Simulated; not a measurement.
# La2In2O8, PBE: a self-consistent calculation at fixed positions

Program: an electronic-structure code (development build), plane waves with its own PAW datasets. The cell is a known structure type with other elements put in, at an estimated volume. It was generated, and needn't be a real material.

## Input

Lengths are in Å, energies in eV and positions fractional. Keys for the starting density, mixing and convergence are left out.

```yaml
crystal:
  lattice:
    - [-3.878795, 3.878795, 3.416065]
    - [3.878795, -3.878795, 3.416065]
    - [3.878795, 3.878795, -3.416065]
  atoms:
    - { symbol: La, position: [0.0, 0.0, 0.0] }
    - { symbol: La, position: [0.75, 0.25, 0.5] }
    - { symbol: In, position: [0.5, 0.5, 0.0] }
    - { symbol: In, position: [0.25, 0.75, 0.5] }
    - { symbol: O, position: [0.514, 0.332, 0.182] }
    - { symbol: O, position: [0.082, 0.4, 0.318] }
    - { symbol: O, position: [0.15, 0.332, 0.818] }
    - { symbol: O, position: [0.082, 0.764, 0.682] }
    - { symbol: O, position: [0.236, 0.918, 0.318] }
    - { symbol: O, position: [0.668, 0.486, 0.818] }
    - { symbol: O, position: [0.6, 0.918, 0.682] }
    - { symbol: O, position: [0.668, 0.85, 0.182] }
kpoints:
  mp_grid: { grid: [4, 4, 4], shift: [0.5, 0.5, 0.5] }
magnetization:
  spin_polarized: false
scf:
  occupations: { method: fermi_dirac, width: 0.1294 }
  lower_state_search: "off"
hamiltonian:
  pseudopotentials: { kind: paw }
  xc: pbe
basis:
  ecutwfc: 420
```

## Result

- Free energy: -28229.4691 eV per cell, -2352.4558 eV per atom (its zero depends on the PAW datasets)
- Energy extrapolated to zero smearing: -28229.0406 eV per cell
- Valence electrons: 96
- k-points at the start of the run: 11
- Spin: not polarised

Electrons near each atom are the smooth valence density's integral over a sphere (radii in Å: La 1.40, In 1.40, O 0.95). The spheres may overlap, only waves up to 11 Å⁻¹ are summed, and the values aren't ionic charges.

| Atom | Electrons |
|---|---|
| La 1 | 8.07 |
| La 2 | 8.07 |
| In 3 | 13.22 |
| In 4 | 13.22 |
| O 5 | 5.65 |
| O 6 | 5.65 |
| O 7 | 5.65 |
| O 8 | 5.65 |
| O 9 | 5.65 |
| O 10 | 5.65 |
| O 11 | 5.65 |
| O 12 | 5.65 |

Long-wave Fourier components of the smooth valence density, as its integral over the cell times exp(-iG·r), in electrons:

| h k l | d, Å | Re | Im |
|---|---|---|---|
| 0 1 0 | 5.127 | -5.04 | 5.04 |
| 0 1 -1 | 5.127 | -5.04 | -5.04 |
| 1 0 0 | 5.127 | -5.04 | -5.04 |
| 1 0 -1 | 5.127 | -5.04 | 5.04 |
| 1 -1 1 | 3.879 | 36.2 | 0.00 |
| 1 -1 -1 | 3.879 | 36.2 | 0.00 |
| 1 0 -2 | 3.093 | -10.9 | -10.9 |
| 1 -2 0 | 3.093 | -10.9 | 10.9 |
| 2 -1 -1 | 3.093 | -10.9 | -10.9 |
| 0 1 1 | 3.093 | -10.9 | -10.9 |
| 0 1 -2 | 3.093 | -10.9 | 10.9 |
| 1 0 1 | 3.093 | -10.9 | 10.9 |
| 1 -2 1 | 3.093 | -10.9 | -10.9 |
| 2 -1 0 | 3.093 | -10.9 | 10.9 |

This state isn't known to be the ground state.
